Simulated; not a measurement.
# Ge2Al4O8, LDA: a self-consistent calculation at fixed positions

Program: an electronic-structure code (development build), plane waves with its own PAW datasets. The cell is a slab in vacuum. It was generated, and needn't be a real material.

## Input

Lengths are in Å, energies in eV and positions fractional. Keys for the starting density, mixing and convergence are left out.

```yaml
crystal:
  lattice:
    - [8.443552, 0.0, 0.0]
    - [-0.169787, -6.027048, 0.0]
    - [0.0, 0.0, 18.6164068]
  atoms:
    - { symbol: Ge, position: [0.236663, 0.382249, 0.4582604] }
    - { symbol: Ge, position: [0.990678, 0.884988, 0.4565865] }
    - { symbol: Al, position: [0.612165, 0.110957, 0.46462732] }
    - { symbol: Al, position: [0.612823, 0.622872, 0.45894408] }
    - { symbol: Al, position: [0.867371, 0.393987, 0.53491044] }
    - { symbol: Al, position: [0.369068, 0.89266, 0.5299178] }
    - { symbol: O, position: [0.382578, 0.63912, 0.46152794] }
    - { symbol: O, position: [0.85006, 0.152116, 0.46091553] }
    - { symbol: O, position: [0.603668, 0.891205, 0.52635686] }
    - { symbol: O, position: [0.635958, 0.39507, 0.52694159] }
    - { symbol: O, position: [0.380476, 0.092508, 0.46049965] }
    - { symbol: O, position: [0.847415, 0.588742, 0.46325927] }
    - { symbol: O, position: [0.107032, 0.39713, 0.5434135] }
    - { symbol: O, position: [0.135454, 0.891425, 0.54008369] }
kpoints:
  mp_grid: { grid: [2, 3, 1], shift: [0.0, 0.5, 0.0] }
magnetization:
  spin_polarized: false
scf:
  occupations: { method: fermi_dirac }
  lower_state_search: "off"
hamiltonian:
  pseudopotentials: { kind: paw }
  xc: lda
efield:
  axis: 3
  dipole_correction: true
  amplitude: -0.017
basis:
  ecutwfc: 420
```

## Result

- Free energy: -14925.1882 eV per cell, -1066.0849 eV per atom (its zero depends on the PAW datasets)
- Energy extrapolated to zero smearing: -14925.1250 eV per cell
- Valence electrons: 88
- k-points at the start of the run: 4
- Spin: not polarised

Electrons near each atom are the smooth valence density's integral over a sphere (radii in Å: Ge 1.40, Al 1.40, O 0.95). The spheres may overlap, only waves up to 11 Å⁻¹ are summed, and the values aren't ionic charges.

| Atom | Electrons |
|---|---|
| Ge 1 | 12.97 |
| Ge 2 | 12.83 |
| Al 3 | 2.99 |
| Al 4 | 2.67 |
| Al 5 | 2.78 |
| Al 6 | 2.92 |
| O 7 | 5.66 |
| O 8 | 5.61 |
| O 9 | 5.71 |
| O 10 | 5.67 |
| O 11 | 5.69 |
| O 12 | 5.67 |
| O 13 | 5.53 |
| O 14 | 5.53 |

Long-wave Fourier components of the smooth valence density, as its integral over the cell times exp(-iG·r), in electrons:

| h k l | d, Å | Re | Im |
|---|---|---|---|
| 0 0 1 | 18.616 | -84.2 | -8.10 |
| 0 0 2 | 9.308 | 73.7 | 15.0 |
| 1 0 0 | 8.440 | 9.06 | -8.02 |
| 1 0 1 | 7.687 | -9.93 | 5.74 |
| 1 0 -1 | 7.687 | -6.97 | 9.24 |
| 1 0 2 | 6.253 | 9.60 | -2.58 |
| 1 0 -2 | 6.253 | 3.84 | -9.39 |
| 0 0 3 | 6.205 | -58.4 | -19.8 |
| 0 1 0 | 6.027 | -0.41 | -0.20 |
| 0 1 1 | 5.734 | 0.39 | -0.12 |
| 0 1 -1 | 5.734 | 0.43 | 0.48 |
| 0 1 2 | 5.059 | -0.32 | 0.41 |
| 0 1 -2 | 5.059 | -0.47 | -0.65 |
| 1 0 3 | 5.000 | -8.28 | -1.10 |

This state isn't known to be the ground state.
